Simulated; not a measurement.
# As2Na6, r2SCANh: a self-consistent calculation at fixed positions

Program: an electronic-structure code (development build), plane waves with its own PAW datasets. The cell matches entry 1008537 of the Crystallography Open Database, at 0.998 times its volume per atom.

## Input

Lengths are in Å, energies in eV and positions fractional. Keys for the starting density, mixing and convergence are left out.

```yaml
crystal:
  lattice:
    - [4.87007826, 0.0, 0.0]
    - [-2.43503913, 4.21761367, 0.0]
    - [0.0, 0.0, 8.50814861]
  atoms:
    - { symbol: As, position: [0.3333, 0.6667, 0.25] }
    - { symbol: As, position: [0.6666, 0.3333, 0.75] }
    - { symbol: Na, position: [0.0, 0.0, 0.25] }
    - { symbol: Na, position: [0.0, 0.0, 0.75] }
    - { symbol: Na, position: [0.3333, 0.6667, 0.5833] }
    - { symbol: Na, position: [0.6666, 0.3333, 0.0833] }
    - { symbol: Na, position: [0.3333, 0.6667, 0.9167] }
    - { symbol: Na, position: [0.6667, 0.3334, 0.4167] }
kpoints:
  mp_grid: { grid: [2, 2, 1], shift: [0, 0, 0] }
magnetization:
  spin_polarized: false
scf:
  occupations: { method: gaussian, width: 0.0108 }
hamiltonian:
  pseudopotentials: { kind: paw }
  xc: r2scanh
basis:
  ecutwfc: 500
```

## Result

The hybrid ran on the mesh above. Its free energy and density were then corrected to a 4×4×2 mesh, by adding the change that an r2SCAN run showed between the two meshes.

- Free energy: -18663.7156 eV per cell, -2332.9645 eV per atom (its zero depends on the PAW datasets)
- Valence electrons: 84
- k-points at the start of the run: 4
- Spin: not polarised

Electrons near each atom are the smooth valence density's integral over a sphere (radii in Å: As 1.40, Na 1.40). The spheres may overlap, only waves up to 11 Å⁻¹ are summed, and the values aren't ionic charges.

| Atom | Electrons |
|---|---|
| As 1 | 14.12 |
| As 2 | 14.12 |
| Na 3 | 8.39 |
| Na 4 | 8.39 |
| Na 5 | 8.34 |
| Na 6 | 8.34 |
| Na 7 | 8.34 |
| Na 8 | 8.34 |

Long-wave Fourier components of the smooth valence density, as its integral over the cell times exp(-iG·r), in electrons:

| h k l | d, Å | Re | Im |
|---|---|---|---|
| 0 0 2 | 4.254 | -24.8 | 0.00 |
| 0 1 0 | 4.218 | -12.4 | 0.00 |
| 1 0 0 | 4.218 | -12.4 | -0.01 |
| 1 -1 0 | 4.218 | -12.4 | -0.01 |
| 0 1 1 | 3.779 | 7.73 | 0.00 |
| 0 1 -1 | 3.779 | -7.73 | 0.00 |
| 1 0 1 | 3.779 | -7.73 | -0.01 |
| 1 0 -1 | 3.779 | 7.72 | 0.00 |
| 1 -1 1 | 3.779 | 7.73 | 0.00 |
| 1 -1 -1 | 3.779 | -7.73 | 0.00 |
| 0 1 2 | 2.995 | -9.98 | 0.00 |
| 0 1 -2 | 2.995 | -9.98 | 0.00 |
| 1 0 2 | 2.995 | -9.97 | 0.01 |
| 1 0 -2 | 2.995 | -9.98 | 0.00 |

This state isn't known to be the ground state.
